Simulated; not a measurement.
# CH3F, PBE: a self-consistent calculation at fixed positions

Program: an electronic-structure code (development build), plane waves with its own PAW datasets. The system is an isolated atom, molecule or cluster in a periodic box.

## Input

Lengths are in Å, energies in eV and positions fractional. Keys for the starting density, mixing and convergence are left out.

```yaml
crystal:
  lattice:
    - [10.596583, 0.0, 0.0]
    - [0.0, 10.594961, 0.0]
    - [0.0, 0.0, 10.520555]
  atoms:
    - { symbol: C, position: [0.504044991, 0.540596185, 0.516625333] }
    - { symbol: H, position: [0.417883356, 0.582052654, 0.562261461] }
    - { symbol: H, position: [0.582116644, 0.560656921, 0.579096735] }
    - { symbol: H, position: [0.512434863, 0.577264899, 0.420903265] }
    - { symbol: F, position: [0.484007067, 0.417947346, 0.512893729] }
kpoints:
  mp_grid: { grid: [1, 1, 1], shift: [0.0, 0.0, 0.0] }
magnetization:
  spin_polarized: false
scf:
  occupations: { method: fermi_dirac, width: 0.0891 }
  lower_state_search: "off"
hamiltonian:
  pseudopotentials: { kind: paw }
  xc: pbe
basis:
  ecutwfc: 420
```

## Result

- Free energy: -1106.7780 eV per cell, -221.3556 eV per atom (its zero depends on the PAW datasets)
- Energy extrapolated to zero smearing: -1106.7780 eV per cell
- Valence electrons: 14
- k-points at the start of the run: 1
- Spin: not polarised

Electrons near each atom are the smooth valence density's integral over a sphere (radii in Å: C 1.06, H 0.66, F 0.96). The spheres may overlap, only waves up to 11 Å⁻¹ are summed, and the values aren't ionic charges.

| Atom | Electrons |
|---|---|
| C 1 | 5.07 |
| H 2 | 0.86 |
| H 3 | 0.90 |
| H 4 | 0.89 |
| F 5 | 6.90 |

Long-wave Fourier components of the smooth valence density, as its integral over the cell times exp(-iG·r), in electrons:

| h k l | d, Å | Re | Im |
|---|---|---|---|
| 1 0 0 | 10.597 | -13.3 | -0.54 |
| 0 1 0 | 10.595 | -12.2 | -1.27 |
| 0 0 1 | 10.521 | -13.2 | 1.31 |
| 1 1 0 | 7.492 | 11.2 | 1.78 |
| 1 -1 0 | 7.492 | 11.9 | -0.93 |
| 1 0 1 | 7.466 | 12.6 | -0.62 |
| 1 0 -1 | 7.466 | 12.5 | 1.73 |
| 0 1 1 | 7.465 | 11.6 | 0.22 |
| 0 1 -1 | 7.465 | 11.5 | 2.54 |
| 1 1 1 | 6.103 | -10.7 | -0.85 |
| 1 1 -1 | 6.103 | -10.5 | -2.92 |
| 1 -1 1 | 6.103 | -11.2 | 2.06 |
| 1 -1 -1 | 6.103 | -11.4 | -0.04 |
| 2 0 0 | 5.298 | 11.4 | 1.01 |

This state isn't known to be the ground state.
